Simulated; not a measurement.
# S16B8Ba4, r2SCAN: a self-consistent calculation at fixed positions

Program: an electronic-structure code (development build), plane waves with its own PAW datasets. The cell is strained, with displaced atoms. It was generated, and needn't be a real material.

## Input

Lengths are in Å, energies in eV and positions fractional. Keys for the starting density, mixing and convergence are left out.

```yaml
crystal:
  lattice:
    - [6.491344, -0.043706, 0.030591]
    - [3.29729, -7.970483, -0.002906]
    - [-2.329224, -0.010782, -11.233478]
  atoms:
    - { symbol: S, position: [0.661823, 0.035632, 0.371857] }
    - { symbol: S, position: [0.142463, 0.017263, 0.872324] }
    - { symbol: S, position: [0.459787, 0.971914, 0.133215] }
    - { symbol: S, position: [0.948298, 0.974563, 0.637231] }
    - { symbol: B, position: [0.156796, 0.746878, 0.319007] }
    - { symbol: B, position: [0.669071, 0.719595, 0.825279] }
    - { symbol: B, position: [0.706641, 0.24313, 0.053931] }
    - { symbol: B, position: [0.148205, 0.268518, 0.564564] }
    - { symbol: B, position: [0.917808, 0.046296, 0.47671] }
    - { symbol: B, position: [0.435365, 0.064773, 0.971025] }
    - { symbol: B, position: [0.70353, 0.985004, 0.22155] }
    - { symbol: B, position: [0.203463, 0.972415, 0.737182] }
    - { symbol: S, position: [0.879643, 0.292796, 0.486459] }
    - { symbol: S, position: [0.386745, 0.292651, 0.970726] }
    - { symbol: S, position: [0.936667, 0.727585, 0.238309] }
    - { symbol: S, position: [0.427475, 0.718797, 0.724772] }
    - { symbol: Ba, position: [0.145834, 0.332718, 0.263942] }
    - { symbol: Ba, position: [0.674412, 0.29689, 0.76918] }
    - { symbol: Ba, position: [0.17915, 0.728728, 0.019374] }
    - { symbol: Ba, position: [0.697569, 0.712278, 0.517312] }
    - { symbol: S, position: [0.820912, 0.087516, 0.173493] }
    - { symbol: S, position: [0.35813, 0.097312, 0.647477] }
    - { symbol: S, position: [0.235182, 0.894075, 0.433394] }
    - { symbol: S, position: [0.698441, 0.918361, 0.92555] }
    - { symbol: S, position: [0.412985, 0.572721, 0.279258] }
    - { symbol: S, position: [0.908489, 0.584794, 0.791348] }
    - { symbol: S, position: [0.759217, 0.464621, 0.033837] }
    - { symbol: S, position: [0.251246, 0.408642, 0.516527] }
kpoints:
  mp_grid: { grid: [3, 3, 2], shift: [0.0, 0.5, 0.5] }
magnetization:
  spin_polarized: false
scf:
  occupations: { method: methfessel_paxton, width: 0.0221 }
  lower_state_search: "off"
hamiltonian:
  pseudopotentials: { kind: paw }
  xc: r2scan
basis:
  ecutwfc: 500
```

## Result

- Free energy: -39627.0486 eV per cell, -1415.2517 eV per atom (its zero depends on the PAW datasets)
- Energy extrapolated to zero smearing: -39627.0486 eV per cell
- Valence electrons: 160
- k-points at the start of the run: 9
- Spin: not polarised

Electrons near each atom are the smooth valence density's integral over a sphere (radii in Å: S 1.32, B 1.15, Ba 1.40). The spheres may overlap, only waves up to 11 Å⁻¹ are summed, and the values aren't ionic charges.

| Atom | Electrons |
|---|---|
| S 1 | 5.75 |
| S 2 | 5.78 |
| S 3 | 5.73 |
| S 4 | 5.73 |
| B 5 | 3.57 |
| B 6 | 3.49 |
| B 7 | 2.79 |
| B 8 | 3.67 |
| B 9 | 3.01 |
| B 10 | 3.10 |
| B 11 | 4.09 |
| B 12 | 3.43 |
| S 13 | 5.68 |
| S 14 | 5.54 |
| S 15 | 5.85 |
| S 16 | 5.64 |
| Ba 17 | 7.34 |
| Ba 18 | 7.33 |
| Ba 19 | 7.35 |
| Ba 20 | 7.35 |
| S 21 | 6.03 |
| S 22 | 5.60 |
| S 23 | 5.54 |
| S 24 | 5.62 |
| S 25 | 5.48 |
| S 26 | 5.71 |
| S 27 | 5.24 |
| S 28 | 5.59 |

Long-wave Fourier components of the smooth valence density, as the integral over the cell of the density times exp(-iG·r), in electrons:

| h k l | d, Å | Re | Im |
|---|---|---|---|
| 0 0 1 | 11.222 | -0.39 | -0.27 |
| 0 1 0 | 7.948 | 14.7 | 1.40 |
| 0 1 1 | 6.500 | 1.32 | 3.16 |
| 0 1 -1 | 6.472 | -0.67 | -0.02 |
| 1 1 0 | 5.925 | -0.85 | 2.10 |
| 1 0 0 | 5.868 | 1.03 | 2.63 |
| 1 1 -1 | 5.712 | -12.9 | 5.28 |
| 1 0 -1 | 5.671 | -4.83 | 7.45 |
| 0 0 2 | 5.611 | 0.93 | 0.95 |
| 1 1 1 | 4.868 | 16.3 | 9.31 |
| 1 0 1 | 4.830 | -9.57 | -0.95 |
| 0 1 2 | 4.594 | -2.97 | -5.78 |
| 0 1 -2 | 4.574 | 4.85 | -1.24 |
| 1 1 -2 | 4.532 | -1.31 | -3.32 |

This state isn't known to be the ground state.
